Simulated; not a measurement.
# Sb3Ru, PBE: a self-consistent calculation at fixed positions

Program: an electronic-structure code (development build), plane waves with its own PAW datasets. The cell is a known structure type with other elements put in, at an estimated volume. It was generated, and needn't be a real material.

## Input

Lengths are in Å, energies in eV and positions fractional. Keys for the starting density, mixing and convergence are left out.

```yaml
crystal:
  lattice:
    - [-3.00658251, 3.00658251, 3.00658251]
    - [3.00658251, -3.00658251, 3.00658251]
    - [3.00658251, 3.00658251, -3.00658251]
  atoms:
    - { symbol: Sb, position: [0.0, 0.5, 0.5] }
    - { symbol: Sb, position: [0.5, 0.0, 0.5] }
    - { symbol: Sb, position: [0.5, 0.5, 0.0] }
    - { symbol: Ru, position: [0.0, 0.0, 0.0], spin: 2, spin_axis: [1.0, 0.0, 0.0] }
kpoints:
  mp_grid: { grid: [4, 4, 4], shift: [0.0, 0.0, 0.0] }
magnetization:
  noncollinear: true
  spin_orbit: false
  spin_spiral: { q: [0.123, -0.358, 0.237] }
scf:
  occupations: { method: fermi_dirac, width: 0.0555 }
hamiltonian:
  pseudopotentials: { kind: paw }
  xc: pbe
basis:
  ecutwfc: 420
```

## Result

- Free energy: -25330.0949 eV per cell, -6332.5237 eV per atom (its zero depends on the PAW datasets)
- Energy extrapolated to zero smearing: -25330.0740 eV per cell
- Valence electrons: 61
- k-points at the start of the run: 36
- Spin: spinor wavefunctions

Electrons near each atom are the smooth valence density's integral over a sphere (radii in Å: Sb 1.40, Ru 1.40). The spheres may overlap, only waves up to 11 Å⁻¹ are summed, and the values aren't ionic charges. The spin moments are the program's own, under a smooth weight round each atom that overlaps its neighbours', so an atom can show some of a neighbour's spin and they needn't add up to the total. Each is in the spiral's frame at its atom.

| Atom | Electrons | Spin moment (x, y, z), μB |
|---|---|---|
| Sb 1 | 13.02 | 0.00, 0.00, 0.00 |
| Sb 2 | 13.02 | 0.00, 0.00, 0.00 |
| Sb 3 | 13.02 | 0.00, 0.00, 0.00 |
| Ru 4 | 14.71 | 0.01, 0.00, 0.00 |

Long-wave Fourier components of the smooth valence density, as its integral over the cell times exp(-iG·r), in electrons:

| h k l | d, Å | Re | Im |
|---|---|---|---|
| 1 0 -1 | 4.252 | 1.16 | 0.00 |
| 1 -1 0 | 4.252 | 1.14 | 0.00 |
| 0 0 1 | 4.252 | 1.15 | 0.00 |
| 0 1 0 | 4.252 | 1.16 | 0.00 |
| 0 1 -1 | 4.252 | 1.16 | 0.00 |
| 1 0 0 | 4.252 | 1.17 | 0.00 |
| 1 1 -1 | 3.007 | 36.1 | 0.00 |
| 1 -1 1 | 3.007 | 36.1 | 0.00 |
| 1 -1 -1 | 3.007 | 36.1 | 0.00 |
| 1 1 -2 | 2.455 | 0.41 | 0.00 |
| 2 0 -1 | 2.455 | 0.41 | 0.00 |
| 2 -1 0 | 2.455 | 0.40 | 0.00 |
| 2 -1 -1 | 2.455 | 0.40 | 0.00 |
| 0 1 1 | 2.455 | 0.39 | 0.00 |

This state isn't known to be the ground state.
